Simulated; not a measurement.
# Mo4Fe8, LDA with spin-orbit coupling: a self-consistent calculation at fixed positions

Program: an electronic-structure code (development build), plane waves with its own PAW datasets. The cell is strained, with displaced atoms. It was generated, and needn't be a real material.

## Input

Lengths are in Å, energies in eV and positions fractional. Keys for the starting density, mixing and convergence are left out.

```yaml
crystal:
  lattice:
    - [4.671813, 0.016208, -0.015519]
    - [-2.32187, 4.103863, 0.001928]
    - [-0.025791, -0.01119, 8.030624]
  atoms:
    - { symbol: Mo, position: [0.365098, 0.643517, 0.542392] }
    - { symbol: Mo, position: [0.706093, 0.332439, 0.052412] }
    - { symbol: Mo, position: [0.350678, 0.658028, 0.93643] }
    - { symbol: Mo, position: [0.662357, 0.386551, 0.418862] }
    - { symbol: Fe, position: [0.986702, 0.054662, 0.503522] }
    - { symbol: Fe, position: [0.9693, 0.951357, 0.027636] }
    - { symbol: Fe, position: [0.168308, 0.393477, 0.248766] }
    - { symbol: Fe, position: [0.886529, 0.1876, 0.737633] }
    - { symbol: Fe, position: [0.669067, 0.800134, 0.225899] }
    - { symbol: Fe, position: [0.841407, 0.688299, 0.751353] }
    - { symbol: Fe, position: [0.100338, 0.808686, 0.249041] }
    - { symbol: Fe, position: [0.344186, 0.213059, 0.750745] }
kpoints:
  mp_grid: { grid: [5, 5, 3], shift: [0.5, 0.0, 0.0] }
magnetization:
  noncollinear: true
  spin_orbit: true
scf:
  occupations: { method: fermi_dirac }
hamiltonian:
  pseudopotentials: { kind: paw_fr }
  xc: lda
basis:
  ecutwfc: 420
```

## Result

- Free energy: -54733.8146 eV per cell, -4561.1512 eV per atom (its zero depends on the PAW datasets)
- Energy extrapolated to zero smearing: -54733.4940 eV per cell
- Valence electrons: 184
- k-points at the start of the run: 38
- Spin: spinor wavefunctions, with every site's spin moment under 0.01 μB

Electrons near each atom are the smooth valence density's integral over a sphere (radii in Å: Mo 1.40, Fe 1.40). The spheres may overlap, only waves up to 11 Å⁻¹ are summed, and the values aren't ionic charges.

| Atom | Electrons |
|---|---|
| Mo 1 | 12.79 |
| Mo 2 | 12.71 |
| Mo 3 | 12.64 |
| Mo 4 | 12.78 |
| Fe 5 | 16.37 |
| Fe 6 | 16.70 |
| Fe 7 | 16.51 |
| Fe 8 | 16.52 |
| Fe 9 | 17.06 |
| Fe 10 | 16.19 |
| Fe 11 | 16.91 |
| Fe 12 | 16.33 |

Long-wave Fourier components of the smooth valence density, as its integral over the cell times exp(-iG·r), in electrons:

| h k l | d, Å | Re | Im |
|---|---|---|---|
| 0 0 1 | 8.030 | 1.68 | -4.19 |
| 0 1 0 | 4.112 | 2.42 | 4.40 |
| 1 0 0 | 4.074 | 26.3 | 7.24 |
| 1 -1 0 | 4.050 | 31.3 | 8.16 |
| 0 0 2 | 4.015 | -24.2 | -6.60 |
| 0 1 -1 | 3.664 | -15.7 | 4.58 |
| 0 1 1 | 3.656 | 21.2 | 12.7 |
| 1 0 -1 | 3.644 | 4.93 | 7.06 |
| 1 0 1 | 3.623 | -3.34 | 0.22 |
| 1 -1 -1 | 3.622 | -8.20 | -9.23 |
| 1 -1 1 | 3.610 | 0.84 | -1.50 |
| 0 1 -2 | 2.877 | 5.68 | 7.06 |
| 1 0 -2 | 2.870 | -11.8 | 9.41 |
| 0 1 2 | 2.869 | 8.08 | -10.7 |

A later search on this cell and these settings reached a lower state, so the state above isn't the ground state.
